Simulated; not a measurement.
# Bi4I4S4Se, r2SCAN: a self-consistent calculation at fixed positions

Program: an electronic-structure code (development build), plane waves with its own PAW datasets. The cell is a crystal's, with a point defect. It was generated, and needn't be a real material.

## Input

Lengths are in Å, energies in eV and positions fractional. Keys for the starting density, mixing and convergence are left out.

```yaml
crystal:
  lattice:
    - [8.768005, -0.210358, 0.045085]
    - [-0.25238, 10.364749, -0.034883]
    - [0.022063, -0.014228, 4.297465]
  atoms:
    - { symbol: Bi, position: [0.12786, 0.127812, 0.253425] }
    - { symbol: Bi, position: [0.874167, 0.876755, 0.75898] }
    - { symbol: Bi, position: [0.632411, 0.373685, 0.246712] }
    - { symbol: Bi, position: [0.366819, 0.6294, 0.752095] }
    - { symbol: I, position: [0.48247, 0.819741, 0.255358] }
    - { symbol: I, position: [0.520545, 0.181967, 0.748196] }
    - { symbol: I, position: [0.975072, 0.682758, 0.253421] }
    - { symbol: I, position: [0.017753, 0.319698, 0.743703] }
    - { symbol: S, position: [0.82499, 0.042727, 0.260809] }
    - { symbol: S, position: [0.17626, 0.963165, 0.740689] }
    - { symbol: S, position: [0.327489, 0.461259, 0.24622] }
    - { symbol: S, position: [0.675329, 0.541879, 0.758856] }
    - { symbol: Se, position: [0.288701, 0.369872, 0.644039] }
kpoints:
  mp_grid: { grid: [2, 2, 4], shift: [0.0, 0.0, 0.5] }
magnetization:
  spin_polarized: false
scf:
  occupations: { method: methfessel_paxton, width: 0.1208 }
  lower_state_search: "off"
hamiltonian:
  pseudopotentials: { kind: paw }
  xc: r2scan
basis:
  ecutwfc: 500
```

## Result

- Free energy: -88856.9284 eV per cell, -6835.1483 eV per atom (its zero depends on the PAW datasets)
- Energy extrapolated to zero smearing: -88856.9277 eV per cell
- Valence electrons: 168
- k-points at the start of the run: 8
- Spin: not polarised

Electrons near each atom are the smooth valence density's integral over a sphere (radii in Å: Bi 1.40, I 1.40, S 1.32, Se 1.40). The spheres may overlap, only waves up to 11 Å⁻¹ are summed, and the values aren't ionic charges.

| Atom | Electrons |
|---|---|
| Bi 1 | 12.63 |
| Bi 2 | 12.59 |
| Bi 3 | 12.66 |
| Bi 4 | 12.68 |
| I 5 | 15.09 |
| I 6 | 15.13 |
| I 7 | 15.09 |
| I 8 | 15.19 |
| S 9 | 5.20 |
| S 10 | 5.19 |
| S 11 | 5.73 |
| S 12 | 5.18 |
| Se 13 | 15.64 |

Long-wave Fourier components of the smooth valence density, as its integral over the cell times exp(-iG·r), in electrons:

| h k l | d, Å | Re | Im |
|---|---|---|---|
| 0 1 0 | 10.356 | -10.1 | -11.3 |
| 1 0 0 | 8.760 | -3.14 | -13.7 |
| 1 -1 0 | 6.853 | 21.0 | 7.01 |
| 1 1 0 | 6.534 | 0.82 | 11.7 |
| 0 2 0 | 5.178 | -22.2 | 13.6 |
| 1 -2 0 | 4.555 | 6.88 | 3.99 |
| 2 0 0 | 4.380 | 26.6 | 6.85 |
| 1 2 0 | 4.366 | -5.61 | -2.35 |
| 0 0 1 | 4.297 | -8.83 | 10.1 |
| 2 -1 0 | 4.106 | 41.8 | -12.5 |
| 0 1 -1 | 3.978 | -15.3 | 12.9 |
| 2 1 0 | 3.966 | -23.6 | 3.83 |
| 0 1 1 | 3.960 | 24.5 | -0.59 |
| 1 0 1 | 3.873 | 11.8 | 5.95 |

This state isn't known to be the ground state.
